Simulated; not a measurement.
# Lu4In4Rh4, PBE: a self-consistent calculation at fixed positions

Program: an electronic-structure code (development build), plane waves with its own PAW datasets. The cell is a slab in vacuum. It was generated, and needn't be a real material.

## Input

Lengths are in Å, energies in eV and positions fractional. Keys for the starting density, mixing and convergence are left out.

```yaml
crystal:
  lattice:
    - [7.032559, 0.0, 0.0]
    - [0.191735, 9.088218, 0.0]
    - [0.0, 0.0, 14.803561]
  atoms:
    - { symbol: Lu, position: [0.053344, 0.747901, 0.088052], spin: 0.0 }
    - { symbol: Lu, position: [0.435358, 0.280174, 0.096766], spin: 0.0 }
    - { symbol: Lu, position: [0.541033, 0.620341, 0.061251], spin: 0.0 }
    - { symbol: Lu, position: [0.964763, 0.141486, 0.054585], spin: 0.0 }
    - { symbol: In, position: [0.144924, 0.412493, 0.002684], spin: 0.0 }
    - { symbol: In, position: [0.330806, 0.947827, 0.009074], spin: 0.0 }
    - { symbol: In, position: [0.639419, 0.951416, 0.16159], spin: 0.0 }
    - { symbol: In, position: [0.881503, 0.430214, 0.147143], spin: 0.0 }
    - { symbol: Rh, position: [0.733512, 0.212453, 0.243509], spin: 1.0 }
    - { symbol: Rh, position: [0.742564, 0.675066, 0.231451], spin: 1.0 }
    - { symbol: Rh, position: [0.238802, 0.997079, 0.183773], spin: 1.0 }
    - { symbol: Rh, position: [0.23509, 0.484409, 0.178846], spin: 1.0 }
kpoints:
  mp_grid: { grid: [3, 2, 1], shift: [0.5, 0.5, 0.0] }
magnetization:
  spin_polarized: true
scf:
  occupations: { method: fermi_dirac, width: 0.0106 }
hamiltonian:
  pseudopotentials: { kind: paw }
  xc: pbe
basis:
  ecutwfc: 420
```

## Result

- Free energy: -106925.4958 eV per cell, -8910.4580 eV per atom (its zero depends on the PAW datasets)
- Energy extrapolated to zero smearing: -106925.4957 eV per cell
- Valence electrons: 220
- k-points at the start of the run: 3
- Spin: collinear, with every site's spin moment under 0.01 μB

Electrons near each atom are the smooth valence density's integral over a sphere (radii in Å: Lu 1.40, In 1.40, Rh 1.40). The spheres may overlap, only waves up to 11 Å⁻¹ are summed, and the values aren't ionic charges.

| Atom | Electrons |
|---|---|
| Lu 1 | 22.75 |
| Lu 2 | 22.92 |
| Lu 3 | 22.73 |
| Lu 4 | 22.78 |
| In 5 | 11.61 |
| In 6 | 11.49 |
| In 7 | 11.43 |
| In 8 | 11.66 |
| Rh 9 | 15.96 |
| Rh 10 | 15.98 |
| Rh 11 | 16.01 |
| Rh 12 | 16.19 |

Long-wave Fourier components of the smooth valence density, as its integral over the cell times exp(-iG·r), in electrons:

| h k l | d, Å | Re | Im |
|---|---|---|---|
| 0 0 1 | 14.804 | 143 | -130 |
| 0 1 0 | 9.088 | -8.83 | -8.27 |
| 0 1 1 | 7.745 | -10.5 | 1.47 |
| 0 1 -1 | 7.745 | -1.93 | -10.0 |
| 0 0 2 | 7.402 | 16.2 | -125 |
| 1 0 0 | 7.031 | 3.59 | -8.48 |
| 1 0 1 | 6.351 | 15.5 | -22.6 |
| 1 0 -1 | 6.351 | -5.23 | -24.8 |
| 0 1 2 | 5.739 | -2.25 | 7.45 |
| 0 1 -2 | 5.739 | 0.41 | -7.86 |
| 1 1 0 | 5.619 | 5.11 | -3.63 |
| 1 -1 0 | 5.505 | 9.67 | -2.49 |
| 1 1 1 | 5.253 | 13.0 | -4.53 |
| 1 1 -1 | 5.253 | 2.63 | -5.01 |

This state isn't known to be the ground state.
